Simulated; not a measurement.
# Ag2Be4Ga2S8, r2SCAN: a self-consistent calculation at fixed positions

Program: an electronic-structure code (development build), plane waves with its own PAW datasets. The cell is a known structure type with other elements put in, at an estimated volume. It was generated, and needn't be a real material.

## Input

Lengths are in Å, energies in eV and positions fractional. Keys for the starting density, mixing and convergence are left out.

```yaml
crystal:
  lattice:
    - [7.662463, 0.0, 0.0]
    - [0.0, 6.532698, 0.0]
    - [0.0, 0.0, 6.214508]
  atoms:
    - { symbol: Ag, position: [0.0, 0.33896, 0.50805] }
    - { symbol: Ag, position: [0.5, 0.66104, 0.00805] }
    - { symbol: Be, position: [0.25226, 0.82638, 0.51089] }
    - { symbol: Be, position: [0.24774, 0.17362, 0.01089] }
    - { symbol: Be, position: [0.74774, 0.82638, 0.51089] }
    - { symbol: Be, position: [0.75226, 0.17362, 0.01089] }
    - { symbol: Ga, position: [0.5, 0.32571, 0.50781] }
    - { symbol: Ga, position: [0.0, 0.67429, 0.00781] }
    - { symbol: S, position: [0.26431, 0.1725, 0.3949] }
    - { symbol: S, position: [0.23569, 0.8275, 0.8949] }
    - { symbol: S, position: [0.73569, 0.1725, 0.3949] }
    - { symbol: S, position: [0.76431, 0.8275, 0.8949] }
    - { symbol: S, position: [0.0, 0.6778, 0.3619] }
    - { symbol: S, position: [0.5, 0.3222, 0.8619] }
    - { symbol: S, position: [0.5, 0.6394, 0.3949] }
    - { symbol: S, position: [0.0, 0.3606, 0.8949] }
kpoints:
  mp_grid: { grid: [3, 3, 3], shift: [0.5, 0.5, 0.0] }
magnetization:
  spin_polarized: false
scf:
  occupations: { method: fermi_dirac }
  lower_state_search: "off"
hamiltonian:
  pseudopotentials: { kind: paw }
  xc: r2scan
total_charge: -2
basis:
  ecutwfc: 500
```

## Result

- Free energy: -30400.3412 eV per cell, -1900.0213 eV per atom (its zero depends on the PAW datasets)
- Energy extrapolated to zero smearing: -30400.2443 eV per cell
- Valence electrons: 122
- k-points at the start of the run: 8
- Spin: not polarised

Electrons near each atom are the smooth valence density's integral over a sphere (radii in Å: Ag 1.40, Be 1.31, Ga 1.40, S 1.32). The spheres may overlap, only waves up to 11 Å⁻¹ are summed, and the values aren't ionic charges.

| Atom | Electrons |
|---|---|
| Ag 1 | 18.38 |
| Ag 2 | 18.38 |
| Be 3 | 1.54 |
| Be 4 | 1.54 |
| Be 5 | 1.54 |
| Be 6 | 1.54 |
| Ga 7 | 12.84 |
| Ga 8 | 12.84 |
| S 9 | 5.54 |
| S 10 | 5.54 |
| S 11 | 5.54 |
| S 12 | 5.54 |
| S 13 | 5.54 |
| S 14 | 5.54 |
| S 15 | 5.55 |
| S 16 | 5.55 |

Long-wave Fourier components of the smooth valence density, as its integral over the cell times exp(-iG·r), in electrons:

| h k l | d, Å | Re | Im |
|---|---|---|---|
| 0 1 0 | 6.533 | -27.8 | 0.00 |
| 1 1 0 | 4.971 | 0.00 | -5.23 |
| 1 -1 0 | 4.971 | 0.00 | 5.23 |
| 1 0 1 | 4.827 | -7.53 | 0.18 |
| 1 0 -1 | 4.827 | -7.53 | -0.18 |
| 0 1 1 | 4.503 | 2.61 | 43.6 |
| 0 1 -1 | 4.503 | -2.61 | 43.6 |
| 1 1 1 | 3.882 | 5.15 | -0.36 |
| 1 1 -1 | 3.882 | 5.15 | 0.36 |
| 1 -1 1 | 3.882 | 5.15 | -0.36 |
| 1 -1 -1 | 3.882 | 5.15 | 0.36 |
| 2 0 0 | 3.831 | 46.6 | 0.00 |
| 2 1 0 | 3.305 | -36.4 | 0.00 |
| 2 -1 0 | 3.305 | -36.4 | 0.00 |

This state isn't known to be the ground state.
